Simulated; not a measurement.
# Cs2HgF6Na, r2SCAN: a self-consistent calculation at fixed positions

Program: an electronic-structure code (development build), plane waves with its own PAW datasets. The cell is a known structure type with other elements put in, then strained and with its atoms displaced. It was generated, and needn't be a real material.

## Input

Lengths are in Å, energies in eV and positions fractional. Keys for the starting density, mixing and convergence are left out.

```yaml
crystal:
  lattice:
    - [0.022133, 4.49906, 4.476294]
    - [4.472319, 0.057565, 4.440862]
    - [4.459407, 4.450716, 0.070477]
  atoms:
    - { symbol: Cs, position: [0.250647, 0.24305, 0.275522] }
    - { symbol: Cs, position: [0.74927, 0.726654, 0.737482] }
    - { symbol: Hg, position: [0.005992, 0.032306, 0.982353] }
    - { symbol: F, position: [0.807202, 0.189789, 0.229422] }
    - { symbol: F, position: [0.219143, 0.762707, 0.219033] }
    - { symbol: F, position: [0.178629, 0.770771, 0.79186] }
    - { symbol: F, position: [0.748797, 0.19414, 0.777861] }
    - { symbol: F, position: [0.166779, 0.229348, 0.821273] }
    - { symbol: F, position: [0.723504, 0.796732, 0.267002] }
    - { symbol: Na, position: [0.510785, 0.509701, 0.511017] }
kpoints:
  mp_grid: { grid: [4, 4, 4], shift: [0.0, 0.0, 0.5] }
magnetization:
  spin_polarized: false
scf:
  occupations: { method: gaussian, width: 0.0801 }
  lower_state_search: "off"
hamiltonian:
  pseudopotentials: { kind: paw }
  xc: r2scan
basis:
  ecutwfc: 500
```

## Result

- Free energy: -31546.3321 eV per cell, -3154.6332 eV per atom (its zero depends on the PAW datasets)
- Energy extrapolated to zero smearing: -31546.3171 eV per cell
- Valence electrons: 89
- k-points at the start of the run: 32
- Spin: not polarised

Electrons near each atom are the smooth valence density's integral over a sphere (radii in Å: Cs 1.40, Hg 1.40, F 0.96, Na 1.40). The spheres may overlap, only waves up to 11 Å⁻¹ are summed, and the values aren't ionic charges.

| Atom | Electrons |
|---|---|
| Cs 1 | 6.70 |
| Cs 2 | 6.71 |
| Hg 3 | 20.42 |
| F 4 | 6.85 |
| F 5 | 6.78 |
| F 6 | 6.73 |
| F 7 | 6.75 |
| F 8 | 7.18 |
| F 9 | 6.70 |
| Na 10 | 8.28 |

Long-wave Fourier components of the smooth valence density, as its integral over the cell times exp(-iG·r), in electrons:

| h k l | d, Å | Re | Im |
|---|---|---|---|
| 1 1 1 | 5.186 | 15.1 | -0.05 |
| 1 0 0 | 5.152 | 17.2 | 1.16 |
| 0 1 0 | 5.097 | 16.5 | -2.13 |
| 0 0 1 | 5.077 | 14.2 | 1.58 |
| 0 1 1 | 4.455 | 25.8 | -6.22 |
| 1 0 1 | 4.445 | 25.4 | -0.23 |
| 1 1 0 | 4.422 | 25.7 | -3.60 |
| 2 1 1 | 3.173 | 15.8 | -9.26 |
| 1 2 1 | 3.151 | 14.8 | -2.18 |
| 1 1 2 | 3.150 | 14.7 | -8.39 |
| 1 -1 0 | 3.143 | 16.3 | 7.22 |
| 1 0 -1 | 3.126 | 19.2 | -7.82 |
| 0 1 -1 | 3.098 | 15.5 | -4.20 |
| 2 1 2 | 2.701 | 1.30 | 0.31 |

This state isn't known to be the ground state.
